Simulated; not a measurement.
# Hf2Si2Te2, a composed functional: a self-consistent calculation at fixed positions

Program: an electronic-structure code (development build), plane waves with its own PAW datasets. The cell is disordered. It was generated, and needn't be a real material.

## Input

Lengths are in Å, energies in eV and positions fractional. Keys for the starting density, mixing and convergence are left out.

```yaml
crystal:
  lattice:
    - [5.530985, 1.053196, -0.44218]
    - [-0.754014, 5.172672, 0.191466]
    - [-0.096249, 0.441886, 4.925577]
  atoms:
    - { symbol: Hf, position: [0.0007, 0.842536, 0.764985] }
    - { symbol: Hf, position: [0.464762, 0.050231, 0.502849] }
    - { symbol: Si, position: [0.612742, 0.521813, 0.678159] }
    - { symbol: Si, position: [0.767984, 0.710209, 0.250919] }
    - { symbol: Te, position: [0.271924, 0.326517, 0.951158] }
    - { symbol: Te, position: [0.821922, 0.236133, 0.117634] }
kpoints:
  mp_grid: { grid: [3, 4, 4], shift: [0.5, 0.5, 0.0] }
magnetization:
  spin_polarized: false
scf:
  occupations: { method: fermi_dirac, width: 0.1397 }
  lower_state_search: "off"
hamiltonian:
  pseudopotentials: { kind: paw }
  xc: { exchange: rpbe, correlation: lyp }
basis:
  ecutwfc: 420
```

## Result

- Free energy: -46689.7526 eV per cell, -7781.6254 eV per atom (its zero depends on the PAW datasets)
- Energy extrapolated to zero smearing: -46689.5912 eV per cell
- Valence electrons: 92
- k-points at the start of the run: 24
- Spin: not polarised

Electrons near each atom are the smooth valence density's integral over a sphere (radii in Å: Hf 1.40, Si 1.40, Te 1.40). The spheres may overlap, only waves up to 11 Å⁻¹ are summed, and the values aren't ionic charges.

| Atom | Electrons |
|---|---|
| Hf 1 | 23.86 |
| Hf 2 | 23.90 |
| Si 3 | 3.48 |
| Si 4 | 3.35 |
| Te 5 | 14.30 |
| Te 6 | 14.29 |

Long-wave Fourier components of the smooth valence density, as its integral over the cell times exp(-iG·r), in electrons:

| h k l | d, Å | Re | Im |
|---|---|---|---|
| 1 0 0 | 5.622 | 2.72 | -1.61 |
| 0 1 0 | 5.181 | 25.2 | -9.82 |
| 0 0 1 | 4.888 | 0.52 | 17.1 |
| 1 1 0 | 3.911 | -8.21 | 19.5 |
| 1 0 -1 | 3.857 | 13.0 | -13.6 |
| 0 1 1 | 3.814 | -40.6 | -2.39 |
| 1 -1 0 | 3.716 | -2.06 | -18.6 |
| 1 0 1 | 3.540 | 33.5 | 14.5 |
| 0 1 -1 | 3.343 | -1.66 | -16.6 |
| 1 -1 -1 | 3.201 | 0.79 | -2.78 |
| 1 1 1 | 3.114 | -0.68 | 5.81 |
| 1 1 -1 | 2.997 | 34.5 | 0.12 |
| 2 0 0 | 2.811 | 16.8 | 15.6 |
| 1 -1 1 | 2.764 | 33.1 | 29.5 |

This state isn't known to be the ground state.
